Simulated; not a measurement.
# Ge2Gd2Ti2, a composed functional: a self-consistent calculation at fixed positions

Program: an electronic-structure code (development build), plane waves with its own PAW datasets. The cell is strained, with displaced atoms. It was generated, and needn't be a real material.

## Input

Lengths are in Å, energies in eV and positions fractional. Keys for the starting density, mixing and convergence are left out.

```yaml
crystal:
  lattice:
    - [0.016468, 4.100779, -0.074965]
    - [4.058523, 0.016468, 0.008482]
    - [2.021436, 2.200561, -7.930845]
  atoms:
    - { symbol: Ge, position: [0.110171, 0.132196, 0.755473] }
    - { symbol: Ge, position: [0.886212, 0.89825, 0.265105] }
    - { symbol: Gd, position: [0.345927, 0.34402, 0.324823] }
    - { symbol: Gd, position: [0.660763, 0.660515, 0.649822] }
    - { symbol: Ti, position: [0.523336, 0.046629, 0.988828] }
    - { symbol: Ti, position: [0.995886, 0.515972, 0.005263] }
kpoints:
  mp_grid: { grid: [5, 5, 3], shift: [0.0, 0.0, 0.0] }
magnetization:
  spin_polarized: true
scf:
  occupations: { method: gaussian, width: 0.014 }
hamiltonian:
  pseudopotentials: { kind: paw }
  xc: { exchange: r2scan, correlation: pbesol }
basis:
  ecutwfc: 500
```

## Result

- Free energy: -32350.6831 eV per cell, -5391.7805 eV per atom (its zero depends on the PAW datasets)
- Energy extrapolated to zero smearing: -32350.6830 eV per cell
- Valence electrons: 88
- k-points at the start of the run: 38
- Spin: collinear
- Total spin moment of the cell: about 18.0 μB

Electrons near each atom are the smooth valence density's integral over a sphere (radii in Å: Ge 1.40, Gd 1.40, Ti 1.40). The spheres may overlap, only waves up to 11 Å⁻¹ are summed, and the values aren't ionic charges. The spin moments are the program's own, from other spheres that don't overlap.

| Atom | Electrons | Spin moment, μB |
|---|---|---|
| Ge 1 | 13.22 | -0.12 |
| Ge 2 | 13.21 | -0.14 |
| Gd 3 | 15.73 | 7.22 |
| Gd 4 | 15.70 | 7.24 |
| Ti 5 | 10.77 | 1.02 |
| Ti 6 | 10.72 | 1.10 |

Long-wave Fourier components of the smooth valence density, as its integral over the cell times exp(-iG·r), in electrons:

| h k l | d, Å | Re | Im |
|---|---|---|---|
| 0 0 1 | 7.894 | 4.22 | -0.91 |
| 1 0 1 | 4.003 | 3.11 | -0.76 |
| 0 0 2 | 3.947 | -16.2 | 1.75 |
| 0 1 0 | 3.935 | 2.30 | -3.06 |
| 1 0 0 | 3.933 | 3.15 | 2.00 |
| 0 1 1 | 3.926 | 3.20 | -3.78 |
| 1 0 2 | 3.292 | 5.54 | 4.76 |
| 0 1 -1 | 3.220 | 7.20 | -3.83 |
| 0 1 2 | 3.207 | 6.03 | 6.84 |
| 1 0 -1 | 3.178 | 8.24 | -1.11 |
| 1 1 1 | 2.896 | 25.0 | 1.36 |
| 1 -1 0 | 2.872 | 25.0 | 0.03 |
| 1 1 2 | 2.739 | -28.5 | 2.21 |
| 1 -1 1 | 2.724 | -24.2 | -2.81 |

This state isn't known to be the ground state.
